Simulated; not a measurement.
# PdK2Cl6, r2SCAN: a self-consistent calculation at fixed positions

Program: an electronic-structure code (development build), plane waves with its own PAW datasets. The cell is a known structure type with other elements put in, then strained and with its atoms displaced. It was generated, and needn't be a real material.

## Input

Lengths are in Å, energies in eV and positions fractional. Keys for the starting density, mixing and convergence are left out.

```yaml
crystal:
  lattice:
    - [0.076281, 4.885498, 4.844931]
    - [4.769551, 0.024057, 4.897154]
    - [4.837225, 5.005395, -0.043617]
  atoms:
    - { symbol: Pd, position: [0.018572, 0.005572, 0.979216] }
    - { symbol: K, position: [0.268864, 0.245526, 0.230461] }
    - { symbol: K, position: [0.756273, 0.735399, 0.755439] }
    - { symbol: Cl, position: [0.743426, 0.242089, 0.245336] }
    - { symbol: Cl, position: [0.24651, 0.759037, 0.236191] }
    - { symbol: Cl, position: [0.234429, 0.763142, 0.757499] }
    - { symbol: Cl, position: [0.73883, 0.280699, 0.738042] }
    - { symbol: Cl, position: [0.228745, 0.21065, 0.767937] }
    - { symbol: Cl, position: [0.757697, 0.757592, 0.25208] }
kpoints:
  mp_grid: { grid: [3, 3, 3], shift: [0.5, 0.0, 0.0] }
magnetization:
  spin_polarized: false
scf:
  occupations: { method: fermi_dirac, width: 0.015 }
  lower_state_search: "off"
hamiltonian:
  pseudopotentials: { kind: paw }
  xc: r2scan
basis:
  ecutwfc: 500
```

## Result

- Free energy: -16583.2176 eV per cell, -1842.5797 eV per atom (its zero depends on the PAW datasets)
- Energy extrapolated to zero smearing: -16583.2176 eV per cell
- Valence electrons: 78
- k-points at the start of the run: 14
- Spin: not polarised

Electrons near each atom are the smooth valence density's integral over a sphere (radii in Å: Pd 1.40, K 1.40, Cl 1.28). The spheres may overlap, only waves up to 11 Å⁻¹ are summed, and the values aren't ionic charges.

| Atom | Electrons |
|---|---|
| Pd 1 | 17.62 |
| K 2 | 7.79 |
| K 3 | 7.79 |
| Cl 4 | 6.18 |
| Cl 5 | 6.15 |
| Cl 6 | 6.27 |
| Cl 7 | 6.12 |
| Cl 8 | 6.47 |
| Cl 9 | 6.18 |

Long-wave Fourier components of the smooth valence density, as the integral over the cell of the density times exp(-iG·r), in electrons:

| h k l | d, Å | Re | Im |
|---|---|---|---|
| 0 0 1 | 5.702 | 17.7 | 1.94 |
| 1 1 1 | 5.637 | 19.0 | -0.04 |
| 0 1 0 | 5.597 | 16.7 | -0.30 |
| 1 0 0 | 5.519 | 15.8 | -1.54 |
| 1 0 1 | 4.931 | 12.0 | -0.27 |
| 1 1 0 | 4.892 | 12.1 | -3.78 |
| 0 1 1 | 4.764 | 11.7 | 0.19 |
| 0 1 -1 | 3.507 | 15.7 | -1.62 |
| 1 1 2 | 3.478 | 15.4 | 1.32 |
| 2 1 1 | 3.439 | 15.6 | -2.81 |
| 1 2 1 | 3.417 | 15.8 | -2.36 |
| 1 0 -1 | 3.409 | 14.9 | -6.26 |
| 1 -1 0 | 3.376 | 15.3 | -5.13 |
| 1 0 2 | 3.002 | 10.7 | 1.66 |

This state isn't known to be the ground state.
